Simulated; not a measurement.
# S4Tl3Ta, a composed functional: a self-consistent calculation at fixed positions

Program: an electronic-structure code (development build), plane waves with its own PAW datasets. The cell is a slab in vacuum. It was generated, and needn't be a real material.

## Input

Lengths are in Å, energies in eV and positions fractional. Keys for the starting density, mixing and convergence are left out.

```yaml
crystal:
  lattice:
    - [6.381975, 0.0, 0.0]
    - [1.941957, -6.121367, 0.0]
    - [0.0, 0.0, 22.15345615]
  atoms:
    - { symbol: S, position: [0.652626, 0.706632, 0.51019547] }
    - { symbol: S, position: [0.074429, 0.906914, 0.41970287] }
    - { symbol: S, position: [0.092107, 0.915696, 0.61631269] }
    - { symbol: S, position: [0.263172, 0.340358, 0.50052988] }
    - { symbol: Tl, position: [0.509643, 0.982778, 0.38929081] }
    - { symbol: Tl, position: [0.785121, 0.235934, 0.50869801] }
    - { symbol: Tl, position: [0.039132, 0.462976, 0.38368731] }
    - { symbol: Ta, position: [0.293396, 0.740183, 0.51009332] }
kpoints:
  mp_grid: { grid: [3, 3, 1], shift: [0.0, 0.5, 0.0] }
magnetization:
  spin_polarized: false
scf:
  occupations: { method: fermi_dirac }
  lower_state_search: "off"
hamiltonian:
  pseudopotentials: { kind: paw }
  xc: { exchange: r2scan, correlation: pbe }
efield:
  axis: 3
  dipole_correction: true
basis:
  ecutwfc: 500
```

## Result

- Free energy: -47937.6134 eV per cell, -5992.2017 eV per atom (its zero depends on the PAW datasets)
- Energy extrapolated to zero smearing: -47937.6074 eV per cell
- Valence electrons: 76
- k-points at the start of the run: 5
- Spin: not polarised

Electrons near each atom are the smooth valence density's integral over a sphere (radii in Å: S 1.32, Tl 1.40, Ta 1.40). The spheres may overlap, only waves up to 11 Å⁻¹ are summed, and the values aren't ionic charges.

| Atom | Electrons |
|---|---|
| S 1 | 5.39 |
| S 2 | 5.29 |
| S 3 | 4.99 |
| S 4 | 5.17 |
| Tl 5 | 11.13 |
| Tl 6 | 11.16 |
| Tl 7 | 11.14 |
| Ta 8 | 10.88 |

Long-wave Fourier components of the smooth valence density, as its integral over the cell times exp(-iG·r), in electrons:

| h k l | d, Å | Re | Im |
|---|---|---|---|
| 0 0 1 | 22.154 | -66.3 | -13.6 |
| 0 0 2 | 11.077 | 42.7 | 19.7 |
| 0 0 3 | 7.385 | -17.6 | -15.2 |
| 0 1 0 | 6.121 | 5.10 | 4.33 |
| 1 0 0 | 6.083 | 4.72 | -7.54 |
| 0 1 1 | 5.900 | -5.23 | -2.70 |
| 0 1 -1 | 5.900 | -1.96 | -4.49 |
| 1 0 1 | 5.866 | -3.58 | 6.18 |
| 1 0 -1 | 5.866 | -2.12 | 5.68 |
| 0 0 4 | 5.538 | 2.61 | 3.24 |
| 0 1 2 | 5.358 | 1.94 | 1.28 |
| 0 1 -2 | 5.358 | -2.36 | 2.22 |
| 1 0 2 | 5.332 | -0.16 | -2.08 |
| 1 0 -2 | 5.332 | -2.99 | -1.95 |

This state isn't known to be the ground state.
